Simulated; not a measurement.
# Cl4O16As4Mn8, r2SCAN: a self-consistent calculation at fixed positions

Program: an electronic-structure code (development build), plane waves with its own PAW datasets. The cell is a slab in vacuum. It was generated, and needn't be a real material.

## Input

Lengths are in Å, energies in eV and positions fractional. Keys for the starting density, mixing and convergence are left out.

```yaml
crystal:
  lattice:
    - [4.989323, 0.0, 0.0]
    - [-0.11755, 6.864304, 0.0]
    - [0.0, 0.0, 29.31089576]
  atoms:
    - { symbol: Cl, position: [0.829052, 0.245028, 0.35236284] }
    - { symbol: Cl, position: [0.829886, 0.275463, 0.58433231] }
    - { symbol: Cl, position: [0.154437, 0.742459, 0.46881501] }
    - { symbol: Cl, position: [0.14741, 0.785222, 0.69917446] }
    - { symbol: O, position: [0.643179, 0.474478, 0.47184637] }
    - { symbol: O, position: [0.64385, 0.463297, 0.70193763] }
    - { symbol: O, position: [0.353441, 0.55424, 0.35625716] }
    - { symbol: O, position: [0.326131, 0.54818, 0.58564113] }
    - { symbol: As, position: [0.544705, 0.244087, 0.46596724] }
    - { symbol: As, position: [0.47657, 0.23684, 0.70590132] }
    - { symbol: As, position: [0.503903, 0.774712, 0.35638068] }
    - { symbol: As, position: [0.489203, 0.796868, 0.58930617] }
    - { symbol: O, position: [0.774438, 0.077431, 0.47375418] }
    - { symbol: O, position: [0.712366, 0.074744, 0.71000545] }
    - { symbol: O, position: [0.218832, 0.942895, 0.35334509] }
    - { symbol: O, position: [0.228373, 0.955762, 0.59181383] }
    - { symbol: O, position: [0.320835, 0.205107, 0.42389627] }
    - { symbol: O, position: [0.293092, 0.20185, 0.6568556] }
    - { symbol: O, position: [0.683177, 0.791637, 0.30756424] }
    - { symbol: O, position: [0.686662, 0.806717, 0.54090175] }
    - { symbol: O, position: [0.6665, 0.823983, 0.40301772] }
    - { symbol: O, position: [0.690579, 0.845043, 0.63403201] }
    - { symbol: O, position: [0.30363, 0.190298, 0.28999455] }
    - { symbol: O, position: [0.281461, 0.20732, 0.52252494] }
    - { symbol: Mn, position: [0.998173, 0.988013, 0.2957933] }
    - { symbol: Mn, position: [0.958182, 0.010366, 0.53671386] }
    - { symbol: Mn, position: [0.001548, 0.014247, 0.41466345] }
    - { symbol: Mn, position: [0.945206, 0.031606, 0.64624035] }
    - { symbol: Mn, position: [0.34413, 0.272597, 0.35967431] }
    - { symbol: Mn, position: [0.353526, 0.286476, 0.58256155] }
    - { symbol: Mn, position: [0.616989, 0.729573, 0.47492679] }
    - { symbol: Mn, position: [0.653836, 0.728303, 0.70651216] }
kpoints:
  mp_grid: { grid: [4, 3, 1], shift: [0.5, 0.5, 0.0] }
magnetization:
  spin_polarized: false
scf:
  occupations: { method: gaussian, width: 0.0636 }
  lower_state_search: "off"
hamiltonian:
  pseudopotentials: { kind: paw }
  xc: r2scan
efield:
  axis: 3
  dipole_correction: true
  amplitude: -0.066
basis:
  ecutwfc: 500
```

## Result

- Free energy: -64098.5775 eV per cell, -2003.0805 eV per atom (its zero depends on the PAW datasets)
- Energy extrapolated to zero smearing: -64098.5182 eV per cell
- Valence electrons: 304
- k-points at the start of the run: 6
- Spin: not polarised

Electrons near each atom are the smooth valence density's integral over a sphere (radii in Å: Cl 1.28, O 0.95, As 1.40, Mn 1.40). The spheres may overlap, only waves up to 11 Å⁻¹ are summed, and the values aren't ionic charges.

| Atom | Electrons |
|---|---|
| Cl 1 | 6.24 |
| Cl 2 | 6.29 |
| Cl 3 | 6.26 |
| Cl 4 | 6.22 |
| O 5 | 5.89 |
| O 6 | 5.76 |
| O 7 | 5.80 |
| O 8 | 5.67 |
| As 9 | 16.29 |
| As 10 | 15.90 |
| As 11 | 16.60 |
| As 12 | 16.06 |
| O 13 | 5.85 |
| O 14 | 5.81 |
| O 15 | 5.70 |
| O 16 | 5.78 |
| O 17 | 5.85 |
| O 18 | 5.76 |
| O 19 | 5.75 |
| O 20 | 5.81 |
| O 21 | 5.87 |
| O 22 | 5.87 |
| O 23 | 5.44 |
| O 24 | 5.62 |
| Mn 25 | 14.14 |
| Mn 26 | 14.55 |
| Mn 27 | 14.33 |
| Mn 28 | 14.61 |
| Mn 29 | 14.53 |
| Mn 30 | 14.86 |
| Mn 31 | 14.79 |
| Mn 32 | 14.29 |

Long-wave Fourier components of the smooth valence density, as its integral over the cell times exp(-iG·r), in electrons:

| h k l | d, Å | Re | Im |
|---|---|---|---|
| 0 0 1 | 29.311 | -207 | 12.5 |
| 0 0 2 | 14.655 | 23.0 | -2.72 |
| 0 0 3 | 9.770 | 64.9 | -12.5 |
| 0 0 4 | 7.328 | -22.5 | 4.37 |
| 0 1 0 | 6.864 | 68.3 | -5.94 |
| 0 1 1 | 6.684 | -44.5 | -2.02 |
| 0 1 -1 | 6.684 | -46.0 | 11.2 |
| 0 1 2 | 6.216 | 0.23 | -2.71 |
| 0 1 -2 | 6.216 | 2.70 | -1.69 |
| 0 0 5 | 5.862 | -31.8 | 18.3 |
| 0 1 3 | 5.617 | 19.4 | 12.0 |
| 0 1 -3 | 5.617 | 19.9 | -10.6 |
| 0 1 4 | 5.010 | -6.20 | -6.01 |
| 0 1 -4 | 5.010 | -13.2 | 7.37 |

This state isn't known to be the ground state.
